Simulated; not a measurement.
# Li2Sn2As2, PBEsol: a self-consistent calculation at fixed positions

Program: an electronic-structure code (development build), plane waves with its own PAW datasets. The cell is a known structure type with other elements put in, at an estimated volume. It was generated, and needn't be a real material.

## Input

Lengths are in Å, energies in eV and positions fractional. Keys for the starting density, mixing and convergence are left out.

```yaml
crystal:
  lattice:
    - [3.672598, 0.0, 0.0]
    - [-1.836299, 3.180567, 0.0]
    - [0.0, 0.0, 11.474408]
  atoms:
    - { symbol: Li, position: [0.3333, 0.6667, 0.0] }
    - { symbol: Li, position: [0.6666, 0.3333, 0.5] }
    - { symbol: Sn, position: [0.0, 0.0, 0.2823] }
    - { symbol: Sn, position: [0.0, 0.0, 0.7823] }
    - { symbol: As, position: [0.3333, 0.6667, 0.6795] }
    - { symbol: As, position: [0.6666, 0.3333, 0.1795] }
kpoints:
  mp_grid: { grid: [6, 6, 2], shift: [0.0, 0.0, 0.0] }
magnetization:
  spin_polarized: false
scf:
  occupations: { method: fermi_dirac }
  lower_state_search: "off"
hamiltonian:
  pseudopotentials: { kind: paw }
  xc: pbesol
basis:
  ecutwfc: 420
```

## Result

- Free energy: -21931.6035 eV per cell, -3655.2672 eV per atom (its zero depends on the PAW datasets)
- Energy extrapolated to zero smearing: -21931.6010 eV per cell
- Valence electrons: 64
- k-points at the start of the run: 26
- Spin: not polarised

Electrons near each atom are the smooth valence density's integral over a sphere (radii in Å: Li 1.40, Sn 1.40, As 1.40). The spheres may overlap, only waves up to 11 Å⁻¹ are summed, and the values aren't ionic charges.

| Atom | Electrons |
|---|---|
| Li 1 | 2.38 |
| Li 2 | 2.38 |
| Sn 3 | 12.60 |
| Sn 4 | 12.60 |
| As 5 | 14.48 |
| As 6 | 14.48 |

Long-wave Fourier components of the smooth valence density, as its integral over the cell times exp(-iG·r), in electrons:

| h k l | d, Å | Re | Im |
|---|---|---|---|
| 0 0 2 | 5.737 | -33.4 | -11.2 |
| 0 1 0 | 3.181 | 4.88 | 0.00 |
| 1 0 0 | 3.181 | 4.88 | 0.00 |
| 1 -1 0 | 3.181 | 4.88 | 0.00 |
| 0 1 1 | 3.065 | -16.1 | -4.53 |
| 0 1 -1 | 3.065 | 16.1 | -4.53 |
| 1 0 1 | 3.065 | 16.1 | 4.53 |
| 1 0 -1 | 3.065 | -16.1 | 4.52 |
| 1 -1 1 | 3.065 | -16.1 | -4.53 |
| 1 -1 -1 | 3.065 | 16.1 | -4.52 |
| 0 0 4 | 2.869 | 10.2 | 7.86 |
| 0 1 2 | 2.782 | -9.64 | 13.5 |
| 0 1 -2 | 2.782 | -9.64 | -13.5 |
| 1 0 2 | 2.782 | -9.64 | 13.5 |

This state isn't known to be the ground state.
